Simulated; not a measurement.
# Cu2O6V2, r2SCAN: a self-consistent calculation at fixed positions

Program: an electronic-structure code (development build), plane waves with its own PAW datasets. The cell matches entry 1530636 of the Crystallography Open Database, at 0.991 times its volume per atom.

## Input

Lengths are in Å, energies in eV and positions fractional. Keys for the starting density, mixing and convergence are left out.

```yaml
crystal:
  lattice:
    - [2.47511649, 1.42900846, 4.67992394]
    - [-2.47511649, 1.42900846, 4.67992394]
    - [0.0, -2.85801691, 4.67992394]
  atoms:
    - { symbol: Cu, position: [0.14183, 0.14183, 0.14183] }
    - { symbol: Cu, position: [0.85817, 0.85817, 0.85817] }
    - { symbol: O, position: [0.44695, 0.71405, 0.0685] }
    - { symbol: O, position: [0.0685, 0.44695, 0.71405] }
    - { symbol: O, position: [0.71405, 0.0685, 0.44695] }
    - { symbol: O, position: [0.55305, 0.28595, 0.9315] }
    - { symbol: O, position: [0.9315, 0.55305, 0.28595] }
    - { symbol: O, position: [0.28595, 0.9315, 0.55305] }
    - { symbol: V, position: [0.35471, 0.35471, 0.35471] }
    - { symbol: V, position: [0.64529, 0.64529, 0.64529] }
kpoints:
  mp_grid: { grid: [5, 5, 5], shift: [0.5, 0.5, 0.5] }
magnetization:
  spin_polarized: true
scf:
  occupations: { method: fermi_dirac }
hamiltonian:
  pseudopotentials: { kind: paw }
  xc: r2scan
basis:
  ecutwfc: 500
```

## Result

- Free energy: -22511.6684 eV per cell, -2251.1668 eV per atom (its zero depends on the PAW datasets)
- Energy extrapolated to zero smearing: -22511.6552 eV per cell
- Valence electrons: 100
- k-points at the start of the run: 23
- Spin: collinear, with every site's spin moment under 0.01 μB

Electrons near each atom are the smooth valence density's integral over a sphere (radii in Å: Cu 1.40, O 0.95, V 1.40). The spheres may overlap, only waves up to 11 Å⁻¹ are summed, and the values aren't ionic charges.

| Atom | Electrons |
|---|---|
| Cu 1 | 18.62 |
| Cu 2 | 18.62 |
| O 3 | 5.76 |
| O 4 | 5.76 |
| O 5 | 5.76 |
| O 6 | 5.76 |
| O 7 | 5.76 |
| O 8 | 5.76 |
| V 9 | 13.83 |
| V 10 | 13.83 |

Long-wave Fourier components of the smooth valence density, as its integral over the cell times exp(-iG·r), in electrons:

| h k l | d, Å | Re | Im |
|---|---|---|---|
| 1 1 1 | 4.680 | -6.73 | 0.00 |
| 0 1 0 | 4.100 | 5.73 | 0.00 |
| 1 0 0 | 4.100 | 5.73 | 0.00 |
| 0 0 1 | 4.100 | 5.73 | 0.00 |
| 0 1 1 | 3.659 | -13.7 | 0.00 |
| 1 1 0 | 3.659 | -13.7 | 0.00 |
| 1 0 1 | 3.659 | -13.7 | 0.00 |
| 1 2 1 | 2.716 | -36.9 | 0.00 |
| 2 1 1 | 2.716 | -36.9 | 0.00 |
| 1 1 2 | 2.716 | -36.9 | 0.00 |
| 0 1 -1 | 2.475 | 29.3 | 0.00 |
| 1 0 -1 | 2.475 | 29.3 | 0.00 |
| 1 -1 0 | 2.475 | 29.3 | 0.00 |
| 1 2 2 | 2.349 | -3.07 | 0.00 |

This state isn't known to be the ground state.
